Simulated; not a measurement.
# Mg2Mo2N4, r2SCAN: a self-consistent calculation at fixed positions

Program: an electronic-structure code (development build), plane waves with its own PAW datasets. The cell is a slab in vacuum. It was generated, and needn't be a real material.

## Input

Lengths are in Å, energies in eV and positions fractional. Keys for the starting density, mixing and convergence are left out.

```yaml
crystal:
  lattice:
    - [2.99268, 0.0, 0.0]
    - [-0.028624, 10.84951, 0.0]
    - [0.0, 0.0, 18.80484319]
  atoms:
    - { symbol: Mg, position: [0.926997, 0.99887, 0.45536356] }
    - { symbol: Mg, position: [0.905331, 0.496736, 0.45201121] }
    - { symbol: Mo, position: [0.428996, 0.756275, 0.49984946], spin: 2.0 }
    - { symbol: Mo, position: [0.906118, 0.256309, 0.54730781], spin: 2.0 }
    - { symbol: "N", position: [0.431519, 0.136665, 0.4990919] }
    - { symbol: "N", position: [0.923561, 0.639342, 0.54747373] }
    - { symbol: "N", position: [0.443359, 0.359237, 0.49859262] }
    - { symbol: "N", position: [0.907249, 0.860863, 0.54798879] }
kpoints:
  mp_grid: { grid: [6, 2, 1], shift: [0.5, 0.5, 0.0] }
magnetization:
  spin_polarized: true
scf:
  occupations: { method: gaussian, width: 0.0235 }
hamiltonian:
  pseudopotentials: { kind: paw }
  xc: r2scan
efield:
  axis: 3
  dipole_correction: true
  amplitude: 0.102
basis:
  ecutwfc: 500
```

## Result

- Free energy: -15320.7378 eV per cell, -1915.0922 eV per atom (its zero depends on the PAW datasets)
- Energy extrapolated to zero smearing: -15320.7378 eV per cell
- Valence electrons: 68
- k-points at the start of the run: 6
- Spin: collinear
- Total spin moment of the cell: about 2.0 μB

Electrons near each atom are the smooth valence density's integral over a sphere (radii in Å: Mg 1.40, Mo 1.40, N 1.02). The spheres may overlap, only waves up to 11 Å⁻¹ are summed, and the values aren't ionic charges. The spin moments are the program's own, from other spheres that don't overlap.

| Atom | Electrons | Spin moment, μB |
|---|---|---|
| Mg 1 | 8.91 | -0.01 |
| Mg 2 | 8.86 | -0.01 |
| Mo 3 | 12.63 | 0.73 |
| Mo 4 | 12.58 | 1.09 |
| N 5 | 4.70 | -0.40 |
| N 6 | 4.57 | -0.46 |
| N 7 | 4.80 | -0.23 |
| N 8 | 4.65 | -0.31 |

Long-wave Fourier components of the smooth valence density, as its integral over the cell times exp(-iG·r), in electrons:

| h k l | d, Å | Re | Im |
|---|---|---|---|
| 0 0 1 | 18.805 | -65.1 | 1.28 |
| 0 1 0 | 10.850 | 0.10 | 0.04 |
| 0 0 2 | 9.402 | 57.2 | -2.25 |
| 0 1 1 | 9.398 | 1.29 | -0.15 |
| 0 1 -1 | 9.398 | -1.65 | -0.26 |
| 0 1 2 | 7.106 | -2.16 | 0.57 |
| 0 1 -2 | 7.106 | 2.94 | 0.72 |
| 0 0 3 | 6.268 | -45.8 | 2.63 |
| 0 1 3 | 5.428 | 2.40 | -1.22 |
| 0 1 -3 | 5.428 | -3.73 | -1.28 |
| 0 2 0 | 5.425 | -8.40 | 2.21 |
| 0 2 1 | 5.212 | 8.20 | -10.4 |
| 0 2 -1 | 5.212 | 8.41 | 6.22 |
| 0 0 4 | 4.701 | 33.0 | -2.26 |

This state isn't known to be the ground state.
